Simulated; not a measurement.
# Cu3F7PrNb2, PBE: a self-consistent calculation at fixed positions

Program: an electronic-structure code (development build), plane waves with its own PAW datasets. The cell is a known structure type with other elements put in, then strained and with its atoms displaced. It was generated, and needn't be a real material.

## Input

Lengths are in Å, energies in eV and positions fractional. Keys for the starting density, mixing and convergence are left out.

```yaml
crystal:
  lattice:
    - [3.751618, 0.019214, -0.000856]
    - [0.019532, 3.739078, 0.001439]
    - [-0.002595, 0.004289, 11.473709]
  atoms:
    - { symbol: Cu, position: [0.991188, 0.003356, 0.996368] }
    - { symbol: F, position: [0.987181, 0.505128, 0.994691] }
    - { symbol: F, position: [0.480857, 0.989309, 0.387775] }
    - { symbol: F, position: [0.478678, 0.012165, 0.619078] }
    - { symbol: F, position: [0.993683, 0.484938, 0.364958] }
    - { symbol: F, position: [0.986925, 0.496052, 0.637889] }
    - { symbol: Pr, position: [0.486965, 0.491668, 0.493303] }
    - { symbol: Nb, position: [0.499114, 0.513103, 0.183139] }
    - { symbol: Nb, position: [0.513004, 0.508913, 0.82065] }
    - { symbol: Cu, position: [0.996649, 0.007103, 0.3506] }
    - { symbol: Cu, position: [0.007524, 0.019718, 0.645796] }
    - { symbol: F, position: [0.992213, 0.004394, 0.170433] }
    - { symbol: F, position: [0.990279, 0.011422, 0.82663] }
kpoints:
  mp_grid: { grid: [5, 5, 2], shift: [0.5, 0.0, 0.0] }
magnetization:
  spin_polarized: false
scf:
  occupations: { method: fermi_dirac }
  lower_state_search: "off"
hamiltonian:
  pseudopotentials: { kind: paw }
  xc: pbe
basis:
  ecutwfc: 420
```

## Result

- Free energy: -41560.6159 eV per cell, -3196.9705 eV per atom (its zero depends on the PAW datasets)
- Energy extrapolated to zero smearing: -41560.1649 eV per cell
- Valence electrons: 145
- k-points at the start of the run: 26
- Spin: not polarised

Electrons near each atom are the smooth valence density's integral over a sphere (radii in Å: Cu 1.40, F 0.96, Pr 1.40, Nb 1.40). The spheres may overlap, only waves up to 11 Å⁻¹ are summed, and the values aren't ionic charges.

| Atom | Electrons |
|---|---|
| Cu 1 | 19.19 |
| F 2 | 6.73 |
| F 3 | 6.86 |
| F 4 | 6.84 |
| F 5 | 6.84 |
| F 6 | 6.82 |
| Pr 7 | 10.74 |
| Nb 8 | 10.93 |
| Nb 9 | 10.93 |
| Cu 10 | 19.67 |
| Cu 11 | 19.82 |
| F 12 | 6.70 |
| F 13 | 6.71 |

Long-wave Fourier components of the smooth valence density, as its integral over the cell times exp(-iG·r), in electrons:

| h k l | d, Å | Re | Im |
|---|---|---|---|
| 0 0 1 | 11.474 | -11.4 | 0.12 |
| 0 0 2 | 5.737 | 2.92 | 2.01 |
| 0 0 3 | 3.825 | 33.0 | 1.34 |
| 1 0 0 | 3.752 | 41.2 | 0.85 |
| 0 1 0 | 3.739 | 29.6 | -3.40 |
| 1 0 -1 | 3.566 | 9.30 | 2.66 |
| 1 0 1 | 3.565 | 9.25 | 4.03 |
| 0 1 1 | 3.556 | -2.49 | 2.88 |
| 0 1 -1 | 3.554 | -5.75 | 2.08 |
| 1 0 -2 | 3.140 | 7.64 | -0.18 |
| 1 0 2 | 3.139 | 4.86 | 0.00 |
| 0 1 2 | 3.134 | -0.19 | -0.71 |
| 0 1 -2 | 3.131 | 2.19 | 0.72 |
| 0 0 4 | 2.868 | -25.6 | 2.95 |

This state isn't known to be the ground state.
